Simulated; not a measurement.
# Te2Ir2Sr2, a composed functional: a self-consistent calculation at fixed positions

Program: an electronic-structure code (development build), plane waves with its own PAW datasets. The cell is a known structure type with other elements put in, then strained and with its atoms displaced. It was generated, and needn't be a real material.

## Input

Lengths are in Å, energies in eV and positions fractional. Keys for the starting density, mixing and convergence are left out.

```yaml
crystal:
  lattice:
    - [4.659274, -0.095354, -0.04201]
    - [-2.412216, 4.127092, -0.04573]
    - [-0.078031, -0.143132, 8.462755]
  atoms:
    - { symbol: Te, position: [0.349858, 0.700401, 0.721092] }
    - { symbol: Te, position: [0.613395, 0.256183, 0.245917] }
    - { symbol: Ir, position: [0.325185, 0.69035, 0.226254] }
    - { symbol: Ir, position: [0.696114, 0.341234, 0.735232] }
    - { symbol: Sr, position: [0.034819, 0.072849, 0.009533] }
    - { symbol: Sr, position: [0.976479, 0.025577, 0.504982] }
kpoints:
  mp_grid: { grid: [5, 5, 2], shift: [0.0, 0.0, 0.5] }
magnetization:
  spin_polarized: false
scf:
  occupations: { method: fermi_dirac, width: 0.0197 }
  lower_state_search: "off"
hamiltonian:
  pseudopotentials: { kind: paw }
  xc: { exchange: { b88: 0.31, rpw86: 0.69 }, correlation: vwn5 }
basis:
  ecutwfc: 420
```

## Result

- Free energy: -45584.6849 eV per cell, -7597.4475 eV per atom (its zero depends on the PAW datasets)
- Energy extrapolated to zero smearing: -45584.6822 eV per cell
- Valence electrons: 86
- k-points at the start of the run: 25
- Spin: not polarised

Electrons near each atom are the smooth valence density's integral over a sphere (radii in Å: Te 1.40, Ir 1.40, Sr 1.40). The spheres may overlap, only waves up to 11 Å⁻¹ are summed, and the values aren't ionic charges.

| Atom | Electrons |
|---|---|
| Te 1 | 14.31 |
| Te 2 | 14.47 |
| Ir 3 | 16.13 |
| Ir 4 | 15.98 |
| Sr 5 | 8.09 |
| Sr 6 | 8.09 |

Long-wave Fourier components of the smooth valence density, as its integral over the cell times exp(-iG·r), in electrons:

| h k l | d, Å | Re | Im |
|---|---|---|---|
| 0 0 1 | 8.458 | -1.41 | -0.39 |
| 0 0 2 | 4.229 | -35.3 | -12.3 |
| 1 -1 0 | 4.116 | -18.6 | 3.19 |
| 0 1 0 | 4.075 | -3.87 | -3.14 |
| 1 0 0 | 3.973 | -13.4 | -1.53 |
| 0 1 -1 | 3.721 | 0.40 | 4.01 |
| 1 -1 1 | 3.701 | 1.49 | 0.83 |
| 1 -1 -1 | 3.701 | -0.27 | -0.86 |
| 1 0 -1 | 3.642 | 6.26 | -6.15 |
| 0 1 1 | 3.624 | -0.36 | -6.28 |
| 1 0 1 | 3.551 | -5.26 | 0.35 |
| 0 1 -2 | 2.985 | 16.9 | -4.74 |
| 1 -1 2 | 2.950 | 35.0 | 7.75 |
| 1 -1 -2 | 2.950 | 28.5 | -1.17 |

This state isn't known to be the ground state.
